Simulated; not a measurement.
# SmCl2, PBE +U with spin-orbit coupling: a self-consistent calculation at fixed positions

Program: an electronic-structure code (development build), plane waves with its own PAW datasets. The cell is a known structure type with other elements put in, at an estimated volume, with no exact symmetry. It was generated, and needn't be a real material.

## Input

Lengths are in Å, energies in eV and positions fractional. Keys for the starting density, mixing and convergence are left out.

```yaml
crystal:
  lattice:
    - [0.0, 3.45802202, 3.45802202]
    - [3.45802202, 0.0, 3.45802202]
    - [3.45802202, 3.45802202, 0.0]
  atoms:
    - { symbol: Sm, position: [0.993340155, 0.993427415, 0.003814736] }
    - { symbol: Cl, position: [0.246798554, 0.23977684, 0.273972843] }
    - { symbol: Cl, position: [0.744358813, 0.756855107, 0.758074151] }
kpoints:
  mp_grid: { grid: [5, 5, 5], shift: [0.0, 0.0, 0.0] }
magnetization:
  noncollinear: true
  spin_orbit: true
scf:
  occupations: { method: gaussian, width: 0.0154 }
hamiltonian:
  pseudopotentials: { kind: paw_fr }
  xc: pbe
  hubbard:
    projectors: all-electron-ortho-atomic
    sites: [{ species: Sm, l: f, u: 4.18, j: 0.43 }]
    double_counting: amf
basis:
  ecutwfc: 420
```

## Result

- Free energy: -10422.8738 eV per cell, -3474.2913 eV per atom (its zero depends on the PAW datasets)
- Energy extrapolated to zero smearing: -10422.8738 eV per cell
- Valence electrons: 30
- k-points at the start of the run: 63
- Spin: spinor wavefunctions, with every site's spin moment under 0.01 μB

Electrons near each atom are the smooth valence density's integral over a sphere (radii in Å: Sm 1.40, Cl 1.28). The spheres may overlap, only waves up to 11 Å⁻¹ are summed, and the values aren't ionic charges.

| Atom | Electrons |
|---|---|
| Sm 1 | 13.74 |
| Cl 2 | 6.27 |
| Cl 3 | 6.27 |

Eigenvalues of the Hubbard occupation matrices (spin and orbital together):

- Sm 1 4f: 0.00 0.00 0.00 0.00 0.00 0.00 0.01 0.01 1.00 1.00 1.00 1.00 1.00 1.00

Long-wave Fourier components of the smooth valence density, as its integral over the cell times exp(-iG·r), in electrons:

| h k l | d, Å | Re | Im |
|---|---|---|---|
| 0 0 1 | 3.993 | 10.5 | -0.22 |
| 0 1 0 | 3.993 | 11.5 | 0.46 |
| 1 0 0 | 3.993 | 10.9 | 0.46 |
| 1 1 1 | 3.993 | 11.0 | 0.64 |
| 0 1 1 | 3.458 | 1.51 | 0.95 |
| 1 0 1 | 3.458 | 1.51 | 0.81 |
| 1 1 0 | 3.458 | 1.46 | 0.51 |
| 0 1 -1 | 2.445 | 12.0 | 1.01 |
| 1 0 -1 | 2.445 | 12.0 | 1.10 |
| 1 1 2 | 2.445 | 12.0 | -0.55 |
| 1 2 1 | 2.445 | 12.0 | 0.46 |
| 1 -1 0 | 2.445 | 12.1 | 0.09 |
| 2 1 1 | 2.445 | 12.0 | 0.55 |
| 0 1 2 | 2.085 | 5.82 | -0.07 |

A later search on this cell and these settings reached a state 413 meV per atom lower, so the state above isn't the ground state. An open f shell has many self-consistent states, and a run often ends in a higher one.
